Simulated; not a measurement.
# O3Mn2Sr, r2SCAN: a self-consistent calculation at fixed positions

Program: an electronic-structure code (development build), plane waves with its own PAW datasets. The cell is a known structure type with other elements put in, at an estimated volume. It was generated, and needn't be a real material.

## Input

Lengths are in Å, energies in eV and positions fractional. Keys for the starting density, mixing and convergence are left out.

```yaml
crystal:
  lattice:
    - [3.9972773, 0.0, 0.0]
    - [1.99863916, -5.87847788, 0.0]
    - [0.0, 0.0, -3.55121491]
  atoms:
    - { symbol: O, position: [0.5, 0.0, 0.0] }
    - { symbol: Mn, position: [0.3342, 0.3316, 0.0] }
    - { symbol: Mn, position: [0.6658, 0.6684, 0.0] }
    - { symbol: O, position: [0.1699, 0.6602, 0.0] }
    - { symbol: O, position: [0.8301, 0.3398, 0.0] }
    - { symbol: Sr, position: [0.0, 0.0, 0.5] }
kpoints:
  mp_grid: { grid: [5, 3, 5], shift: [0.5, 0.5, 0.0] }
magnetization:
  spin_polarized: false
scf:
  occupations: { method: fermi_dirac }
  lower_state_search: "off"
hamiltonian:
  pseudopotentials: { kind: paw }
  xc: r2scan
basis:
  ecutwfc: 500
```

## Result

- Free energy: -13069.4005 eV per cell, -2178.2334 eV per atom (its zero depends on the PAW datasets)
- Energy extrapolated to zero smearing: -13069.2391 eV per cell
- Valence electrons: 58
- k-points at the start of the run: 24
- Spin: not polarised

Electrons near each atom are the smooth valence density's integral over a sphere (radii in Å: O 0.95, Mn 1.40, Sr 1.40). The spheres may overlap, only waves up to 11 Å⁻¹ are summed, and the values aren't ionic charges.

| Atom | Electrons |
|---|---|
| O 1 | 5.70 |
| Mn 2 | 14.91 |
| Mn 3 | 14.91 |
| O 4 | 5.71 |
| O 5 | 5.71 |
| Sr 6 | 8.07 |

Long-wave Fourier components of the smooth valence density, as its integral over the cell times exp(-iG·r), in electrons:

| h k l | d, Å | Re | Im |
|---|---|---|---|
| 0 1 0 | 5.878 | -5.70 | 0.00 |
| 1 0 0 | 3.784 | -6.12 | 0.00 |
| 1 1 0 | 3.784 | -6.12 | 0.00 |
| 0 0 1 | 3.551 | 31.6 | 0.00 |
| 0 1 1 | 3.040 | -15.1 | 0.00 |
| 0 1 -1 | 3.040 | -15.1 | 0.00 |
| 0 2 0 | 2.939 | -5.52 | 0.00 |
| 1 -1 0 | 2.798 | 11.3 | 0.00 |
| 1 2 0 | 2.798 | 11.3 | 0.00 |
| 1 0 1 | 2.590 | -13.4 | 0.00 |
| 1 0 -1 | 2.590 | -13.4 | 0.00 |
| 1 1 1 | 2.590 | -13.4 | 0.00 |
| 1 1 -1 | 2.590 | -13.4 | 0.00 |
| 0 2 1 | 2.264 | -11.3 | 0.00 |

This state isn't known to be the ground state.
